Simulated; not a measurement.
# SiCOAlH7, HSE06: a self-consistent calculation at fixed positions

Program: an electronic-structure code (development build), plane waves with its own PAW datasets. The system is an isolated atom, molecule or cluster in a periodic box.

## Input

Lengths are in Å, energies in eV and positions fractional. Keys for the starting density, mixing and convergence are left out.

```yaml
crystal:
  lattice:
    - [14.321345, 0.0, 0.0]
    - [0.0, 16.083192, 0.0]
    - [0.0, 0.0, 15.170052]
  atoms:
    - { symbol: Si, position: [0.454046707, 0.582682582, 0.580866564] }
    - { symbol: C, position: [0.559377488, 0.527979287, 0.504410692] }
    - { symbol: O, position: [0.526206045, 0.516899982, 0.420634088] }
    - { symbol: Al, position: [0.465457511, 0.403055928, 0.420546287] }
    - { symbol: H, position: [0.495038603, 0.65638616, 0.617345982] }
    - { symbol: H, position: [0.425138889, 0.526602973, 0.635702811] }
    - { symbol: H, position: [0.386033076, 0.612444519, 0.517573536] }
    - { symbol: H, position: [0.580719198, 0.479273024, 0.542309336] }
    - { symbol: H, position: [0.614113942, 0.579241314, 0.504251252] }
    - { symbol: H, position: [0.385886058, 0.39382186, 0.462624797] }
    - { symbol: H, position: [0.51970526, 0.34361384, 0.364297189] }
kpoints:
  mp_grid: { grid: [1, 1, 1], shift: [0, 0, 0] }
magnetization:
  spin_polarized: false
scf:
  occupations: { method: fermi_dirac }
hamiltonian:
  pseudopotentials: { kind: paw }
  xc: hse06
basis:
  ecutwfc: 420
```

## Result

- Free energy: -2100.1807 eV per cell, -190.9255 eV per atom (its zero depends on the PAW datasets)
- Valence electrons: 24
- k-points at the start of the run: 1
- Spin: not polarised

Electrons near each atom are the smooth valence density's integral over a sphere (radii in Å: Si 1.40, C 1.06, O 0.95, Al 1.40, H 0.66). The spheres may overlap, only waves up to 11 Å⁻¹ are summed, and the values aren't ionic charges.

| Atom | Electrons |
|---|---|
| Si 1 | 4.23 |
| C 2 | 4.73 |
| O 3 | 5.86 |
| Al 4 | 2.56 |
| H 5 | 0.76 |
| H 6 | 0.85 |
| H 7 | 0.75 |
| H 8 | 0.99 |
| H 9 | 0.83 |
| H 10 | 0.81 |
| H 11 | 0.72 |

Long-wave Fourier components of the smooth valence density, as its integral over the cell times exp(-iG·r), in electrons:

| h k l | d, Å | Re | Im |
|---|---|---|---|
| 0 1 0 | 16.083 | -20.8 | 2.32 |
| 0 0 1 | 15.170 | -20.8 | -1.46 |
| 1 0 0 | 14.321 | -21.7 | 0.27 |
| 0 1 1 | 11.036 | 15.5 | -0.79 |
| 0 1 -1 | 11.036 | 21.0 | -3.56 |
| 1 1 0 | 10.696 | 18.8 | -2.78 |
| 1 -1 0 | 10.696 | 19.1 | 1.38 |
| 1 0 1 | 10.414 | 19.7 | 1.08 |
| 1 0 -1 | 10.414 | 17.7 | -2.01 |
| 1 1 1 | 8.741 | -14.6 | 1.84 |
| 1 1 -1 | 8.741 | -17.8 | 3.76 |
| 1 -1 1 | 8.741 | -20.1 | -3.08 |
| 1 -1 -1 | 8.741 | -13.2 | 0.89 |
| 0 2 0 | 8.042 | 13.6 | -4.31 |

This state isn't known to be the ground state.
